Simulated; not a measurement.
# Bi4Sm2Au2, PBE +U: a self-consistent calculation at fixed positions

Program: an electronic-structure code (development build), plane waves with its own PAW datasets. The cell is strained, with displaced atoms. It was generated, and needn't be a real material.

## Input

Lengths are in Å, energies in eV and positions fractional. Keys for the starting density, mixing and convergence are left out.

```yaml
crystal:
  lattice:
    - [4.548235, -0.005467, -0.002269]
    - [-0.005467, 4.54699, -0.000239]
    - [-0.004809, -0.000506, 9.62915]
  atoms:
    - { symbol: Bi, position: [0.215002, 0.202666, 0.821992] }
    - { symbol: Bi, position: [0.739524, 0.804168, 0.188488] }
    - { symbol: Sm, position: [0.782242, 0.741045, 0.768876], spin: 5.0 }
    - { symbol: Sm, position: [0.235808, 0.233325, 0.224962], spin: -5.0 }
    - { symbol: Bi, position: [0.737106, 0.303841, 0.506661] }
    - { symbol: Bi, position: [0.21999, 0.76726, 0.503834] }
    - { symbol: Au, position: [0.705599, 0.252346, 0.015391] }
    - { symbol: Au, position: [0.217765, 0.76069, 0.009508] }
kpoints:
  mp_grid: { grid: [4, 4, 2], shift: [0.0, 0.0, 0.5] }
magnetization:
  spin_polarized: true
scf:
  occupations: { method: cold, width: 0.0251 }
hamiltonian:
  pseudopotentials: { kind: paw }
  xc: pbe
  hubbard:
    projectors: all-electron-ortho-atomic
    sites: [{ species: Sm, l: f, u_eff: 7.36 }]
basis:
  ecutwfc: 420
```

## Result

- Free energy: -92374.6813 eV per cell, -11546.8352 eV per atom (its zero depends on the PAW datasets)
- Energy extrapolated to zero smearing: -92374.6813 eV per cell
- Valence electrons: 130
- k-points at the start of the run: 16
- Spin: collinear
- Total spin moment of the cell: about -0.1 μB

Electrons near each atom are the smooth valence density's integral over a sphere (radii in Å: Bi 1.40, Sm 1.40, Au 1.40). The spheres may overlap, only waves up to 11 Å⁻¹ are summed, and the values aren't ionic charges. The spin moments are the program's own, from other spheres that don't overlap.

| Atom | Electrons | Spin moment, μB |
|---|---|---|
| Bi 1 | 12.99 | -0.02 |
| Bi 2 | 13.03 | 0.01 |
| Sm 3 | 13.97 | 5.83 |
| Sm 4 | 13.99 | -5.83 |
| Bi 5 | 12.89 | 0.00 |
| Bi 6 | 12.89 | 0.00 |
| Au 7 | 18.00 | 0.00 |
| Au 8 | 18.00 | 0.00 |

Long-wave Fourier components of the smooth valence density, as the integral over the cell of the density times exp(-iG·r), in electrons:

| h k l | d, Å | Re | Im |
|---|---|---|---|
| 0 0 1 | 9.629 | 23.6 | -2.19 |
| 0 0 2 | 4.815 | 14.7 | -6.28 |
| 1 0 0 | 4.548 | 5.22 | -0.09 |
| 0 1 0 | 4.547 | 5.83 | 0.42 |
| 1 0 -1 | 4.114 | 2.03 | -5.62 |
| 0 1 -1 | 4.112 | 10.5 | 0.83 |
| 0 1 1 | 4.112 | 1.20 | -4.05 |
| 1 0 1 | 4.111 | -4.05 | 2.74 |
| 1 0 -2 | 3.308 | -12.1 | -3.71 |
| 0 1 -2 | 3.306 | -11.2 | -0.07 |
| 0 1 2 | 3.306 | 0.41 | -0.70 |
| 1 0 2 | 3.305 | 5.24 | 1.17 |
| 1 -1 0 | 3.220 | -5.06 | -12.8 |
| 1 1 0 | 3.212 | 7.00 | 1.12 |

This state isn't known to be the ground state. An open f shell has many self-consistent states, and a run often ends in a higher one.
